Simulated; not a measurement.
# GdAl, r2SCAN0: a self-consistent calculation at fixed positions

Program: an electronic-structure code (development build), plane waves with its own PAW datasets. The cell is a known structure type with other elements put in, then strained and with its atoms displaced. It was generated, and needn't be a real material.

## Input

Lengths are in Å, energies in eV and positions fractional. Keys for the starting density, mixing and convergence are left out.

```yaml
crystal:
  lattice:
    - [3.42337, 0.006227, 0.018127]
    - [0.006227, 3.65647, -0.110324]
    - [0.018127, -0.110324, 3.537313]
  atoms:
    - { symbol: Gd, position: [0.521436, 0.573733, 0.389408], spin: 7.0 }
    - { symbol: Al, position: [0.006616, 0.967168, 0.009198] }
kpoints:
  mp_grid: { grid: [3, 3, 3], shift: [0, 0, 0] }
magnetization:
  spin_polarized: true
scf:
  occupations: { method: fermi_dirac, width: 0.1372 }
hamiltonian:
  pseudopotentials: { kind: paw }
  xc: r2scan0
basis:
  ecutwfc: 500
```

## Result

The hybrid ran on the mesh above. Its free energy and density were then corrected to a 5×5×5 mesh, by adding the change that an r2SCAN run showed between the two meshes.

- Free energy: -9884.3417 eV per cell, -4942.1709 eV per atom (its zero depends on the PAW datasets)
- Valence electrons: 21
- k-points at the start of the run: 14
- Spin: collinear
- Total spin moment of the cell: about 7.1 μB

Electrons near each atom are the smooth valence density's integral over a sphere (radii in Å: Gd 1.40, Al 1.40). The spheres may overlap, only waves up to 11 Å⁻¹ are summed, and the values aren't ionic charges. The spin moments are the program's own, from other spheres that don't overlap.

| Atom | Electrons | Spin moment, μB |
|---|---|---|
| Gd 1 | 15.89 | 7.00 |
| Al 2 | 2.21 | -0.05 |

Long-wave Fourier components of the smooth valence density, as its integral over the cell times exp(-iG·r), in electrons:

| h k l | d, Å | Re | Im |
|---|---|---|---|
| 0 1 0 | 3.651 | -9.80 | 5.69 |
| 0 0 1 | 3.532 | -8.12 | -7.69 |
| 1 0 0 | 3.423 | -10.6 | 1.52 |
| 0 1 -1 | 2.620 | 3.83 | -8.18 |
| 1 1 0 | 2.502 | 7.23 | -4.80 |
| 1 -1 0 | 2.492 | 8.21 | 2.73 |
| 1 0 1 | 2.471 | 7.29 | 4.49 |
| 0 1 1 | 2.464 | 8.36 | 1.97 |
| 1 0 -1 | 2.445 | 5.75 | -6.17 |
| 1 -1 1 | 2.086 | -3.87 | -5.91 |
| 1 1 -1 | 2.076 | -2.16 | 6.67 |
| 1 1 1 | 2.010 | -6.74 | -0.66 |
| 1 -1 -1 | 1.990 | -6.25 | 2.37 |
| 0 2 0 | 1.826 | 3.26 | -4.56 |

This state isn't known to be the ground state.
